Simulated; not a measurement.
# Ni4P4Pr2, RPBE: a self-consistent calculation at fixed positions

Program: an electronic-structure code (development build), plane waves with its own PAW datasets. The cell is strained, with displaced atoms. It was generated, and needn't be a real material.

## Input

Lengths are in Å, energies in eV and positions fractional. Keys for the starting density, mixing and convergence are left out.

```yaml
crystal:
  lattice:
    - [-1.951629, 1.838799, 4.790325]
    - [3.966635, 0.006799, 0.023554]
    - [1.965227, 6.015737, -4.992542]
  atoms:
    - { symbol: Ni, position: [0.140305, 0.239406, 0.65165] }
    - { symbol: Ni, position: [0.606223, 0.290389, 0.106518] }
    - { symbol: Ni, position: [0.345263, 0.705943, 0.867103] }
    - { symbol: Ni, position: [0.89023, 0.723397, 0.403403] }
    - { symbol: P, position: [0.097628, 0.424227, 0.305767] }
    - { symbol: P, position: [0.522637, 0.343434, 0.789856] }
    - { symbol: P, position: [0.375881, 0.582493, 0.179768] }
    - { symbol: P, position: [0.947226, 0.653293, 0.704581] }
    - { symbol: Pr, position: [0.996169, 0.995276, 0.018378] }
    - { symbol: Pr, position: [0.443789, 0.000253, 0.478785] }
kpoints:
  mp_grid: { grid: [4, 5, 3], shift: [0.5, 0.0, 0.5] }
magnetization:
  spin_polarized: false
scf:
  occupations: { method: fermi_dirac, width: 0.0132 }
  lower_state_search: "off"
hamiltonian:
  pseudopotentials: { kind: paw }
  xc: rpbe
basis:
  ecutwfc: 420
```

## Result

- Free energy: -40309.4061 eV per cell, -4030.9406 eV per atom (its zero depends on the PAW datasets)
- Energy extrapolated to zero smearing: -40309.3991 eV per cell
- Valence electrons: 118
- k-points at the start of the run: 30
- Spin: not polarised

Electrons near each atom are the smooth valence density's integral over a sphere (radii in Å: Ni 1.38, P 1.39, Pr 1.40). The spheres may overlap, only waves up to 11 Å⁻¹ are summed, and the values aren't ionic charges.

| Atom | Electrons |
|---|---|
| Ni 1 | 18.36 |
| Ni 2 | 17.77 |
| Ni 3 | 18.25 |
| Ni 4 | 17.75 |
| P 5 | 5.24 |
| P 6 | 5.34 |
| P 7 | 5.23 |
| P 8 | 5.14 |
| Pr 9 | 10.57 |
| Pr 10 | 10.60 |

Long-wave Fourier components of the smooth valence density, as its integral over the cell times exp(-iG·r), in electrons:

| h k l | d, Å | Re | Im |
|---|---|---|---|
| 0 0 1 | 7.406 | 1.17 | 3.83 |
| 1 0 0 | 4.869 | 1.74 | -11.3 |
| 1 0 -1 | 4.848 | -44.1 | -1.33 |
| 0 0 2 | 3.703 | 8.31 | -0.01 |
| 0 1 0 | 3.687 | -2.19 | -0.01 |
| 1 -1 -1 | 3.656 | 13.6 | 2.17 |
| 1 0 1 | 3.574 | 6.36 | 1.88 |
| 1 0 -2 | 3.549 | -2.70 | 7.65 |
| 0 1 1 | 3.480 | -3.19 | -3.95 |
| 1 -1 0 | 3.457 | 4.26 | -8.75 |
| 0 1 -1 | 3.146 | -4.99 | -5.83 |
| 1 -1 -2 | 3.125 | 2.17 | -1.61 |
| 0 1 2 | 2.795 | -35.8 | 2.08 |
| 1 -1 1 | 2.784 | -33.9 | 6.76 |

This state isn't known to be the ground state.
